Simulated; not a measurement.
# C2O2H2, r2SCAN: a self-consistent calculation at fixed positions

Program: an electronic-structure code (development build), plane waves with its own PAW datasets. The system is an isolated atom, molecule or cluster in a periodic box.

## Input

Lengths are in Å, energies in eV and positions fractional. Keys for the starting density, mixing and convergence are left out.

```yaml
crystal:
  lattice:
    - [12.475653, 0.0, 0.0]
    - [0.0, 11.425535, 0.0]
    - [0.0, 0.0, 12.032259]
  atoms:
    - { symbol: C, position: [0.496711565, 0.507969827, 0.472078426] }
    - { symbol: O, position: [0.412447944, 0.404329608, 0.43009628] }
    - { symbol: C, position: [0.559279391, 0.480365501, 0.541153] }
    - { symbol: O, position: [0.629704183, 0.451280752, 0.616058604] }
    - { symbol: H, position: [0.48123331, 0.595670392, 0.43949032] }
    - { symbol: H, position: [0.370295817, 0.449838919, 0.383941396] }
kpoints:
  mp_grid: { grid: [1, 1, 1], shift: [0.0, 0.0, 0.0] }
magnetization:
  spin_polarized: false
scf:
  occupations: { method: fermi_dirac }
  lower_state_search: "off"
hamiltonian:
  pseudopotentials: { kind: paw }
  xc: r2scan
basis:
  ecutwfc: 500
```

## Result

- Free energy: -1666.6963 eV per cell, -277.7827 eV per atom (its zero depends on the PAW datasets)
- Energy extrapolated to zero smearing: -1666.6963 eV per cell
- Valence electrons: 22
- k-points at the start of the run: 1
- Spin: not polarised

Electrons near each atom are the smooth valence density's integral over a sphere (radii in Å: C 1.06, O 0.95, H 0.66). The spheres may overlap, only waves up to 11 Å⁻¹ are summed, and the values aren't ionic charges.

| Atom | Electrons |
|---|---|
| C 1 | 4.71 |
| O 2 | 5.78 |
| C 3 | 4.95 |
| O 4 | 5.73 |
| H 5 | 0.83 |
| H 6 | 1.18 |

Long-wave Fourier components of the smooth valence density, as its integral over the cell times exp(-iG·r), in electrons:

| h k l | d, Å | Re | Im |
|---|---|---|---|
| 1 0 0 | 12.476 | -18.1 | 1.84 |
| 0 0 1 | 12.032 | -18.8 | 0.90 |
| 0 1 0 | 11.425 | -19.7 | -5.34 |
| 1 0 1 | 8.661 | 10.8 | -1.12 |
| 1 0 -1 | 8.661 | 20.6 | -0.97 |
| 1 1 0 | 8.426 | 15.8 | 1.89 |
| 1 -1 0 | 8.426 | 16.7 | -6.21 |
| 0 1 1 | 8.285 | 16.8 | 3.18 |
| 0 1 -1 | 8.285 | 17.0 | 5.60 |
| 1 1 1 | 6.902 | -8.91 | 0.14 |
| 1 1 -1 | 6.902 | -18.2 | -4.07 |
| 1 -1 1 | 6.902 | -10.5 | 3.40 |
| 1 -1 -1 | 6.902 | -18.8 | 6.05 |
| 2 0 0 | 6.238 | 8.97 | -1.75 |

This state isn't known to be the ground state.
